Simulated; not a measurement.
# SiLaO4Tm2, a composed functional: a self-consistent calculation at fixed positions

Program: an electronic-structure code (development build), plane waves with its own PAW datasets. The cell is a known structure type with other elements put in, then strained and with its atoms displaced. It was generated, and needn't be a real material.

## Input

Lengths are in Å, energies in eV and positions fractional. Keys for the starting density, mixing and convergence are left out.

```yaml
crystal:
  lattice:
    - [-2.811265, 2.764892, 3.531943]
    - [2.674095, -2.846106, 3.488401]
    - [2.947192, 2.982033, -3.595139]
  atoms:
    - { symbol: Si, position: [0.992987, 0.972741, 0.976059] }
    - { symbol: La, position: [0.482264, 0.449335, 0.988412] }
    - { symbol: O, position: [0.314404, 0.323499, 0.335861] }
    - { symbol: O, position: [0.669506, 0.955653, 0.955442] }
    - { symbol: O, position: [0.912269, 0.955916, 0.620495] }
    - { symbol: O, position: [0.066052, 0.674304, 0.987467] }
    - { symbol: Tm, position: [0.798654, 0.253838, 0.523528] }
    - { symbol: Tm, position: [0.226937, 0.70002, 0.467864] }
kpoints:
  mp_grid: { grid: [4, 4, 5], shift: [0.5, 0.5, 0.0] }
magnetization:
  spin_polarized: false
scf:
  occupations: { method: fermi_dirac }
  lower_state_search: "off"
hamiltonian:
  pseudopotentials: { kind: paw }
  xc: { exchange: rpw86, correlation: vwn5 }
total_charge: -2
basis:
  ecutwfc: 420
```

## Result

- Free energy: -35454.4293 eV per cell, -4431.8037 eV per atom (its zero depends on the PAW datasets)
- Energy extrapolated to zero smearing: -35454.2358 eV per cell
- Valence electrons: 87
- k-points at the start of the run: 40
- Spin: not polarised

Electrons near each atom are the smooth valence density's integral over a sphere (radii in Å: Si 1.40, La 1.40, O 0.95, Tm 1.40). The spheres may overlap, only waves up to 11 Å⁻¹ are summed, and the values aren't ionic charges.

| Atom | Electrons |
|---|---|
| Si 1 | 6.09 |
| La 2 | 8.73 |
| O 3 | 5.91 |
| O 4 | 5.92 |
| O 5 | 5.93 |
| O 6 | 5.95 |
| Tm 7 | 21.76 |
| Tm 8 | 21.68 |

Long-wave Fourier components of the smooth valence density, as its integral over the cell times exp(-iG·r), in electrons:

| h k l | d, Å | Re | Im |
|---|---|---|---|
| 0 1 -1 | 4.490 | 1.04 | -0.94 |
| 1 0 -1 | 4.466 | 0.63 | -1.99 |
| 1 0 0 | 4.397 | 8.50 | -0.98 |
| 0 1 0 | 4.304 | -5.23 | 0.09 |
| 0 0 1 | 4.112 | -24.7 | 0.71 |
| 1 -1 0 | 3.922 | -23.1 | 10.1 |
| 1 1 -1 | 3.508 | -30.9 | 0.37 |
| 1 -1 1 | 2.870 | 23.1 | -7.46 |
| 1 -1 -1 | 2.807 | 25.9 | -7.09 |
| 1 1 -2 | 2.727 | 34.6 | 13.5 |
| 2 0 -1 | 2.630 | 30.9 | -18.8 |
| 1 1 0 | 2.614 | 27.2 | 16.4 |
| 0 2 -1 | 2.599 | 29.6 | -0.53 |
| 0 1 -2 | 2.473 | 2.41 | 9.70 |

This state isn't known to be the ground state.
